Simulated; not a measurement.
# W4Sn4, r2SCAN: a self-consistent calculation at fixed positions

Program: an electronic-structure code (development build), plane waves with its own PAW datasets. The cell is a known structure type with other elements put in, then strained and with its atoms displaced. It was generated, and needn't be a real material.

## Input

Lengths are in Å, energies in eV and positions fractional. Keys for the starting density, mixing and convergence are left out.

```yaml
crystal:
  lattice:
    - [0.012859, 3.755996, 0.118837]
    - [3.840733, 0.012859, -0.011062]
    - [1.956858, 1.561488, -10.516504]
  atoms:
    - { symbol: W, position: [0.151525, 0.210634, 0.608531] }
    - { symbol: W, position: [0.955847, 0.462917, 0.10833] }
    - { symbol: W, position: [0.537374, 0.071361, 0.894729] }
    - { symbol: W, position: [0.802987, 0.771527, 0.399452] }
    - { symbol: Sn, position: [0.313498, 0.352268, 0.293134] }
    - { symbol: Sn, position: [0.123217, 0.581056, 0.807169] }
    - { symbol: Sn, position: [0.390521, 0.895198, 0.21276] }
    - { symbol: Sn, position: [0.670772, 0.669455, 0.70668] }
kpoints:
  mp_grid: { grid: [5, 5, 2], shift: [0.5, 0.5, 0.0] }
magnetization:
  spin_polarized: false
scf:
  occupations: { method: fermi_dirac }
  lower_state_search: "off"
hamiltonian:
  pseudopotentials: { kind: paw }
  xc: r2scan
basis:
  ecutwfc: 500
```

## Result

- Free energy: -65715.7347 eV per cell, -8214.4668 eV per atom (its zero depends on the PAW datasets)
- Energy extrapolated to zero smearing: -65715.5911 eV per cell
- Valence electrons: 112
- k-points at the start of the run: 26
- Spin: not polarised

Electrons near each atom are the smooth valence density's integral over a sphere (radii in Å: W 1.40, Sn 1.40). The spheres may overlap, only waves up to 11 Å⁻¹ are summed, and the values aren't ionic charges.

| Atom | Electrons |
|---|---|
| W 1 | 12.24 |
| W 2 | 12.33 |
| W 3 | 12.33 |
| W 4 | 12.29 |
| Sn 5 | 13.59 |
| Sn 6 | 13.41 |
| Sn 7 | 13.54 |
| Sn 8 | 13.39 |

Long-wave Fourier components of the smooth valence density, as its integral over the cell times exp(-iG·r), in electrons:

| h k l | d, Å | Re | Im |
|---|---|---|---|
| 0 0 1 | 10.555 | 0.40 | -0.16 |
| 0 0 2 | 5.277 | -27.5 | 1.97 |
| 0 1 1 | 3.783 | -3.68 | -5.28 |
| 0 1 0 | 3.775 | -8.50 | 5.44 |
| 1 0 0 | 3.733 | -0.67 | -7.45 |
| 1 0 1 | 3.654 | -9.96 | 2.08 |
| 0 0 3 | 3.518 | -1.38 | 2.41 |
| 1 0 -1 | 3.399 | 2.67 | -4.65 |
| 0 1 2 | 3.380 | 2.05 | -3.81 |
| 0 1 -1 | 3.363 | 0.90 | 0.78 |
| 1 0 2 | 3.228 | 5.56 | 2.07 |
| 1 0 -2 | 2.895 | 11.2 | 18.9 |
| 0 1 3 | 2.850 | 18.4 | 14.7 |
| 0 1 -2 | 2.833 | 12.8 | -12.0 |

This state isn't known to be the ground state.
